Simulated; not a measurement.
# S8CuFeCr4, a composed functional: a self-consistent calculation at fixed positions

Program: an electronic-structure code (development build), plane waves with its own PAW datasets. The cell is strained, with displaced atoms. It was generated, and needn't be a real material.

## Input

Lengths are in Å, energies in eV and positions fractional. Keys for the starting density, mixing and convergence are left out.

```yaml
crystal:
  lattice:
    - [0.001417, 4.960061, 4.940237]
    - [4.940039, 0.012147, 4.929507]
    - [4.94034, 4.949632, 0.011846]
  atoms:
    - { symbol: S, position: [0.611143, 0.621942, 0.623078] }
    - { symbol: S, position: [0.163408, 0.625031, 0.595866] }
    - { symbol: S, position: [0.614162, 0.613353, 0.157481] }
    - { symbol: S, position: [0.619761, 0.154688, 0.61356] }
    - { symbol: S, position: [0.119969, 0.148601, 0.139864] }
    - { symbol: S, position: [0.598427, 0.124015, 0.140439] }
    - { symbol: S, position: [0.133379, 0.134106, 0.594091] }
    - { symbol: S, position: [0.142165, 0.592508, 0.12932] }
    - { symbol: Cu, position: [0.747054, 0.761638, 0.746127] }
    - { symbol: Fe, position: [0.003922, 0.004731, 0.002434] }
    - { symbol: Cr, position: [0.383913, 0.36897, 0.373133] }
    - { symbol: Cr, position: [0.883461, 0.371852, 0.376252] }
    - { symbol: Cr, position: [0.379722, 0.380886, 0.855577] }
    - { symbol: Cr, position: [0.37462, 0.863346, 0.386037] }
kpoints:
  mp_grid: { grid: [3, 3, 3], shift: [0.0, 0.5, 0.5] }
magnetization:
  spin_polarized: false
scf:
  occupations: { method: fermi_dirac }
  lower_state_search: "off"
hamiltonian:
  pseudopotentials: { kind: paw }
  xc: { exchange: r2scan, correlation: pbe }
basis:
  ecutwfc: 500
```

## Result

- Free energy: -31896.7695 eV per cell, -2278.3407 eV per atom (its zero depends on the PAW datasets)
- Energy extrapolated to zero smearing: -31896.4856 eV per cell
- Valence electrons: 139
- k-points at the start of the run: 14
- Spin: not polarised

Electrons near each atom are the smooth valence density's integral over a sphere (radii in Å: S 1.32, Cu 1.40, Fe 1.40, Cr 1.40). The spheres may overlap, only waves up to 11 Å⁻¹ are summed, and the values aren't ionic charges.

| Atom | Electrons |
|---|---|
| S 1 | 5.50 |
| S 2 | 5.56 |
| S 3 | 5.48 |
| S 4 | 5.55 |
| S 5 | 5.52 |
| S 6 | 5.47 |
| S 7 | 5.53 |
| S 8 | 5.48 |
| Cu 9 | 18.69 |
| Fe 10 | 15.61 |
| Cr 11 | 13.53 |
| Cr 12 | 13.57 |
| Cr 13 | 13.48 |
| Cr 14 | 13.61 |

Long-wave Fourier components of the smooth valence density, as its integral over the cell times exp(-iG·r), in electrons:

| h k l | d, Å | Re | Im |
|---|---|---|---|
| 1 1 1 | 5.713 | -6.30 | 1.23 |
| 1 0 0 | 5.711 | -6.09 | -2.30 |
| 0 0 1 | 5.695 | -8.02 | -1.50 |
| 0 1 0 | 5.694 | -4.52 | -2.14 |
| 1 0 1 | 4.949 | -1.49 | -1.24 |
| 0 1 1 | 4.939 | -3.63 | 0.29 |
| 1 1 0 | 4.929 | -0.99 | 0.06 |
| 2 1 1 | 3.500 | 28.1 | 0.58 |
| 1 1 2 | 3.497 | 28.2 | -3.18 |
| 1 -1 0 | 3.495 | 27.9 | 3.47 |
| 1 2 1 | 3.489 | 28.0 | -3.10 |
| 1 0 -1 | 3.489 | 28.3 | 2.56 |
| 0 1 -1 | 3.484 | 28.2 | -1.39 |
| 2 1 2 | 2.987 | 23.3 | 26.1 |

This state isn't known to be the ground state.
